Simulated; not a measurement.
# W2O4, PBE +U: a self-consistent calculation at fixed positions

Program: an electronic-structure code (development build), plane waves with its own PAW datasets. The cell is a known structure type with other elements put in, at an estimated volume. It was generated, and needn't be a real material.

## Input

Lengths are in Å, energies in eV and positions fractional. Keys for the starting density, mixing and convergence are left out.

```yaml
crystal:
  lattice:
    - [4.64431263, 0.0, 0.0]
    - [0.0, 4.64431263, 0.0]
    - [0.0, 0.0, 3.0529467]
  atoms:
    - { symbol: W, position: [0.0, 0.0, 0.0], spin: 2.0 }
    - { symbol: W, position: [0.5, 0.5, 0.5], spin: 2.0 }
    - { symbol: O, position: [0.304, 0.304, 0.0] }
    - { symbol: O, position: [0.696, 0.696, 0.0] }
    - { symbol: O, position: [0.804, 0.196, 0.5] }
    - { symbol: O, position: [0.196, 0.804, 0.5] }
kpoints:
  mp_grid: { grid: [4, 4, 6], shift: [0.0, 0.0, 0.0] }
magnetization:
  spin_polarized: true
scf:
  occupations: { method: gaussian, width: 0.0371 }
hamiltonian:
  pseudopotentials: { kind: paw }
  xc: pbe
  hubbard:
    projectors: all-electron-ortho-atomic
    sites: [{ species: W, l: d, u_eff: 3.78 }]
basis:
  ecutwfc: 420
```

## Result

- Free energy: -23032.1254 eV per cell, -3838.6876 eV per atom (its zero depends on the PAW datasets)
- Energy extrapolated to zero smearing: -23032.1252 eV per cell
- Valence electrons: 52
- k-points at the start of the run: 24
- Spin: collinear
- Total spin moment of the cell: about 4.0 μB

Electrons near each atom are the smooth valence density's integral over a sphere (radii in Å: W 1.40, O 0.95). The spheres may overlap, only waves up to 11 Å⁻¹ are summed, and the values aren't ionic charges. The spin moments are the program's own, from other spheres that don't overlap.

| Atom | Electrons | Spin moment, μB |
|---|---|---|
| W 1 | 13.09 | 1.00 |
| W 2 | 13.09 | 1.00 |
| O 3 | 5.89 | 0.00 |
| O 4 | 5.89 | 0.00 |
| O 5 | 5.89 | 0.00 |
| O 6 | 5.89 | 0.00 |

Long-wave Fourier components of the smooth valence density, as its integral over the cell times exp(-iG·r), in electrons:

| h k l | d, Å | Re | Im |
|---|---|---|---|
| 1 1 0 | 3.284 | 18.0 | 0.00 |
| 1 -1 0 | 3.284 | 18.0 | 0.00 |
| 0 1 1 | 2.551 | 6.53 | 0.00 |
| 0 1 -1 | 2.551 | 6.53 | 0.00 |
| 1 0 1 | 2.551 | 6.53 | 0.00 |
| 1 0 -1 | 2.551 | 6.53 | 0.00 |
| 0 2 0 | 2.322 | -0.87 | 0.00 |
| 2 0 0 | 2.322 | -0.87 | 0.00 |
| 1 1 1 | 2.236 | -12.4 | 0.00 |
| 1 1 -1 | 2.236 | -12.4 | 0.00 |
| 1 -1 1 | 2.236 | 12.4 | 0.00 |
| 1 -1 -1 | 2.236 | 12.4 | 0.00 |
| 1 2 0 | 2.077 | 7.63 | 0.00 |
| 1 -2 0 | 2.077 | -7.63 | 0.00 |

This state isn't known to be the ground state.
